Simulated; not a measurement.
# KF6Nb, r2SCAN: a self-consistent calculation at fixed positions

Program: an electronic-structure code (development build), plane waves with its own PAW datasets. The cell is a known structure type with other elements put in, at an estimated volume. It was generated, and needn't be a real material.

## Input

Lengths are in Å, energies in eV and positions fractional. Keys for the starting density, mixing and convergence are left out.

```yaml
crystal:
  lattice:
    - [3.794028, 2.190484, 2.624536]
    - [-3.794028, 2.190484, 2.624536]
    - [0.0, -4.380969, 2.624536]
  atoms:
    - { symbol: K, position: [0.0, 0.0, 0.0] }
    - { symbol: F, position: [0.208, 0.5809, 0.3068] }
    - { symbol: F, position: [0.3068, 0.208, 0.5809] }
    - { symbol: F, position: [0.5809, 0.3068, 0.208] }
    - { symbol: F, position: [0.792, 0.4191, 0.6932] }
    - { symbol: F, position: [0.6932, 0.792, 0.4191] }
    - { symbol: F, position: [0.4191, 0.6932, 0.792] }
    - { symbol: Nb, position: [0.5, 0.5, 0.5] }
kpoints:
  mp_grid: { grid: [4, 4, 4], shift: [0.5, 0.5, 0.5] }
magnetization:
  spin_polarized: false
scf:
  occupations: { method: fermi_dirac, width: 0.0224 }
  lower_state_search: "off"
hamiltonian:
  pseudopotentials: { kind: paw }
  xc: r2scan
basis:
  ecutwfc: 500
```

## Result

- Free energy: -10973.3506 eV per cell, -1371.6688 eV per atom (its zero depends on the PAW datasets)
- Energy extrapolated to zero smearing: -10973.3506 eV per cell
- Valence electrons: 64
- k-points at the start of the run: 12
- Spin: not polarised

Electrons near each atom are the smooth valence density's integral over a sphere (radii in Å: K 1.40, F 0.96, Nb 1.40). The spheres may overlap, only waves up to 11 Å⁻¹ are summed, and the values aren't ionic charges.

| Atom | Electrons |
|---|---|
| K 1 | 7.77 |
| F 2 | 6.83 |
| F 3 | 6.83 |
| F 4 | 6.83 |
| F 5 | 6.83 |
| F 6 | 6.83 |
| F 7 | 6.83 |
| Nb 8 | 13.61 |

Long-wave Fourier components of the smooth valence density, as the integral over the cell of the density times exp(-iG·r), in electrons:

| h k l | d, Å | Re | Im |
|---|---|---|---|
| 0 0 1 | 5.045 | -15.2 | 0.00 |
| 0 1 0 | 5.045 | -15.2 | 0.00 |
| 1 0 0 | 5.045 | -15.2 | 0.00 |
| 0 1 -1 | 3.794 | 13.6 | 0.00 |
| 1 0 -1 | 3.794 | 13.6 | 0.00 |
| 1 -1 0 | 3.794 | 13.6 | 0.00 |
| 0 1 1 | 3.377 | 13.0 | 0.00 |
| 1 1 0 | 3.377 | 13.0 | 0.00 |
| 1 0 1 | 3.377 | 13.0 | 0.00 |
| 1 1 -1 | 3.032 | -7.15 | 0.00 |
| 1 -1 1 | 3.032 | -7.15 | 0.00 |
| 1 -1 -1 | 3.032 | -7.15 | 0.00 |
| 1 1 1 | 2.624 | 23.9 | 0.00 |
| 0 0 2 | 2.523 | -1.18 | 0.00 |

This state isn't known to be the ground state.
